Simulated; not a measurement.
# V2Cl2O2, PBE: a self-consistent calculation at fixed positions

Program: an electronic-structure code (development build), plane waves with its own PAW datasets. The cell matches entry 2106692 of the Crystallography Open Database, at 0.999 times its volume per atom.

## Input

Lengths are in Å, energies in eV and positions fractional. Keys for the starting density, mixing and convergence are left out.

```yaml
crystal:
  lattice:
    - [3.77867, 0.0, 0.0]
    - [0.0, 3.298839, 0.0]
    - [0.0, 0.0, 7.907217]
  atoms:
    - { symbol: V, position: [0.0, 0.5, 0.1148] }
    - { symbol: V, position: [0.5, 0.0, 0.8852] }
    - { symbol: Cl, position: [0.0, 0.0, 0.3279] }
    - { symbol: Cl, position: [0.5, 0.5, 0.6721] }
    - { symbol: O, position: [0.0, 0.0, 0.9542] }
    - { symbol: O, position: [0.5, 0.5, 0.0458] }
kpoints:
  mp_grid: { grid: [5, 6, 3], shift: [0.0, 0.0, 0.0] }
magnetization:
  spin_polarized: false
scf:
  occupations: { method: cold, width: 0.0253 }
  lower_state_search: "off"
hamiltonian:
  pseudopotentials: { kind: paw }
  xc: pbe
basis:
  ecutwfc: 420
```

## Result

- Free energy: -9123.2239 eV per cell, -1520.5373 eV per atom (its zero depends on the PAW datasets)
- Energy extrapolated to zero smearing: -9123.2238 eV per cell
- Valence electrons: 52
- k-points at the start of the run: 24
- Spin: not polarised

Electrons near each atom are the smooth valence density's integral over a sphere (radii in Å: V 1.40, Cl 1.28, O 0.95). The spheres may overlap, only waves up to 11 Å⁻¹ are summed, and the values aren't ionic charges.

| Atom | Electrons |
|---|---|
| V 1 | 12.62 |
| V 2 | 12.62 |
| Cl 3 | 6.26 |
| Cl 4 | 6.26 |
| O 5 | 5.75 |
| O 6 | 5.75 |

Long-wave Fourier components of the smooth valence density, as its integral over the cell times exp(-iG·r), in electrons:

| h k l | d, Å | Re | Im |
|---|---|---|---|
| 0 0 1 | 7.907 | 23.0 | 0.00 |
| 0 0 2 | 3.954 | 5.70 | 0.00 |
| 1 0 1 | 3.409 | 0.00 | -16.3 |
| 1 0 -1 | 3.409 | 0.00 | 16.3 |
| 0 1 1 | 3.045 | 0.00 | 7.23 |
| 0 1 -1 | 3.045 | 0.00 | -7.23 |
| 1 0 2 | 2.732 | 0.00 | -5.83 |
| 1 0 -2 | 2.732 | 0.00 | 5.83 |
| 0 0 3 | 2.636 | 2.60 | 0.00 |
| 0 1 2 | 2.533 | 0.00 | 23.0 |
| 0 1 -2 | 2.533 | 0.00 | -23.0 |
| 1 1 0 | 2.485 | -1.52 | 0.00 |
| 1 -1 0 | 2.485 | -1.52 | 0.00 |
| 1 1 1 | 2.371 | -5.28 | 0.00 |

This state isn't known to be the ground state.
